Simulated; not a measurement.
# Ba2Zn2P2F2, PBE: a self-consistent calculation at fixed positions

Program: an electronic-structure code (development build), plane waves with its own PAW datasets. The cell matches entry 7203812 of the Crystallography Open Database, at 1.039 times its volume per atom.

## Input

Lengths are in Å, energies in eV and positions fractional. Keys for the starting density, mixing and convergence are left out.

```yaml
crystal:
  lattice:
    - [4.210135, 0.0, 0.0]
    - [0.0, 4.210135, 0.0]
    - [0.0, 0.0, 9.579837]
  atoms:
    - { symbol: Ba, position: [0.25, 0.25, 0.33177] }
    - { symbol: Ba, position: [0.75, 0.75, 0.66823] }
    - { symbol: Zn, position: [0.25, 0.75, 0.0] }
    - { symbol: Zn, position: [0.75, 0.25, 0.0] }
    - { symbol: P, position: [0.75, 0.75, 0.1491] }
    - { symbol: P, position: [0.25, 0.25, 0.8509] }
    - { symbol: F, position: [0.25, 0.75, 0.5] }
    - { symbol: F, position: [0.75, 0.25, 0.5] }
kpoints:
  mp_grid: { grid: [4, 4, 2], shift: [0.0, 0.0, 0.0] }
magnetization:
  spin_polarized: false
scf:
  occupations: { method: fermi_dirac }
  lower_state_search: "off"
hamiltonian:
  pseudopotentials: { kind: paw }
  xc: pbe
basis:
  ecutwfc: 420
```

## Result

- Free energy: -21674.8309 eV per cell, -2709.3539 eV per atom (its zero depends on the PAW datasets)
- Energy extrapolated to zero smearing: -21674.8248 eV per cell
- Valence electrons: 68
- k-points at the start of the run: 12
- Spin: not polarised

Electrons near each atom are the smooth valence density's integral over a sphere (radii in Å: Ba 1.40, Zn 1.40, P 1.39, F 0.96). The spheres may overlap, only waves up to 11 Å⁻¹ are summed, and the values aren't ionic charges.

| Atom | Electrons |
|---|---|
| Ba 1 | 7.35 |
| Ba 2 | 7.35 |
| Zn 3 | 11.26 |
| Zn 4 | 11.26 |
| P 5 | 4.54 |
| P 6 | 4.54 |
| F 7 | 6.71 |
| F 8 | 6.71 |

Long-wave Fourier components of the smooth valence density, as its integral over the cell times exp(-iG·r), in electrons:

| h k l | d, Å | Re | Im |
|---|---|---|---|
| 0 0 1 | 9.580 | 6.02 | 0.00 |
| 0 0 2 | 4.790 | 24.8 | 0.00 |
| 0 1 1 | 3.854 | -4.11 | 0.00 |
| 0 1 -1 | 3.854 | 4.11 | 0.00 |
| 1 0 1 | 3.854 | -4.11 | 0.00 |
| 1 0 -1 | 3.854 | 4.11 | 0.00 |
| 0 0 3 | 3.193 | 9.68 | 0.00 |
| 0 1 2 | 3.162 | 10.3 | 0.00 |
| 0 1 -2 | 3.162 | -10.3 | 0.00 |
| 1 0 2 | 3.162 | 10.3 | 0.00 |
| 1 0 -2 | 3.162 | -10.3 | 0.00 |
| 1 1 0 | 2.977 | 17.4 | 0.00 |
| 1 -1 0 | 2.977 | -17.4 | 0.00 |
| 1 1 1 | 2.843 | 6.77 | 0.00 |

This state isn't known to be the ground state.
